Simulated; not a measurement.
# SiF6Pb2, r2SCAN: a self-consistent calculation at fixed positions

Program: an electronic-structure code (development build), plane waves with its own PAW datasets. The cell is a known structure type with other elements put in, at an estimated volume. It was generated, and needn't be a real material.

## Input

Lengths are in Å, energies in eV and positions fractional. Keys for the starting density, mixing and convergence are left out.

```yaml
crystal:
  lattice:
    - [6.645489, 0.0, 0.0]
    - [-3.322745, 5.755167, 0.0]
    - [0.0, 0.0, 5.503296]
  atoms:
    - { symbol: Si, position: [0.0, 0.0, 0.0] }
    - { symbol: F, position: [0.136, 0.864, 0.2] }
    - { symbol: F, position: [0.136, 0.272, 0.2] }
    - { symbol: F, position: [0.728, 0.864, 0.2] }
    - { symbol: F, position: [0.864, 0.136, 0.8] }
    - { symbol: F, position: [0.272, 0.136, 0.8] }
    - { symbol: F, position: [0.864, 0.728, 0.8] }
    - { symbol: Pb, position: [0.33333, 0.66667, 0.25] }
    - { symbol: Pb, position: [0.66667, 0.33333, 0.75] }
kpoints:
  mp_grid: { grid: [3, 3, 3], shift: [0.0, 0.0, 0.5] }
magnetization:
  spin_polarized: false
scf:
  occupations: { method: gaussian, width: 0.1242 }
  lower_state_search: "off"
hamiltonian:
  pseudopotentials: { kind: paw }
  xc: r2scan
basis:
  ecutwfc: 500
```

## Result

- Free energy: -29340.8162 eV per cell, -3260.0907 eV per atom (its zero depends on the PAW datasets)
- Energy extrapolated to zero smearing: -29340.8015 eV per cell
- Valence electrons: 74
- k-points at the start of the run: 7
- Spin: not polarised

Electrons near each atom are the smooth valence density's integral over a sphere (radii in Å: Si 1.40, F 0.96, Pb 1.40). The spheres may overlap, only waves up to 11 Å⁻¹ are summed, and the values aren't ionic charges.

| Atom | Electrons |
|---|---|
| Si 1 | 4.04 |
| F 2 | 6.73 |
| F 3 | 6.73 |
| F 4 | 6.73 |
| F 5 | 6.73 |
| F 6 | 6.73 |
| F 7 | 6.73 |
| Pb 8 | 11.84 |
| Pb 9 | 11.84 |

Long-wave Fourier components of the smooth valence density, as its integral over the cell times exp(-iG·r), in electrons:

| h k l | d, Å | Re | Im |
|---|---|---|---|
| 0 1 0 | 5.755 | 6.68 | 0.00 |
| 1 0 0 | 5.755 | 6.68 | 0.00 |
| 1 -1 0 | 5.755 | 6.68 | 0.00 |
| 0 0 1 | 5.503 | 14.4 | 0.00 |
| 0 1 1 | 3.978 | 28.0 | 0.00 |
| 0 1 -1 | 3.978 | -16.3 | 0.00 |
| 1 0 1 | 3.978 | -16.3 | 0.00 |
| 1 0 -1 | 3.978 | 28.0 | 0.00 |
| 1 -1 1 | 3.978 | 28.0 | 0.00 |
| 1 -1 -1 | 3.978 | -16.3 | 0.00 |
| 1 1 0 | 3.323 | 9.77 | 0.00 |
| 1 -2 0 | 3.323 | 9.77 | 0.00 |
| 2 -1 0 | 3.323 | 9.77 | 0.00 |
| 0 2 0 | 2.878 | -20.0 | 0.00 |

This state isn't known to be the ground state.
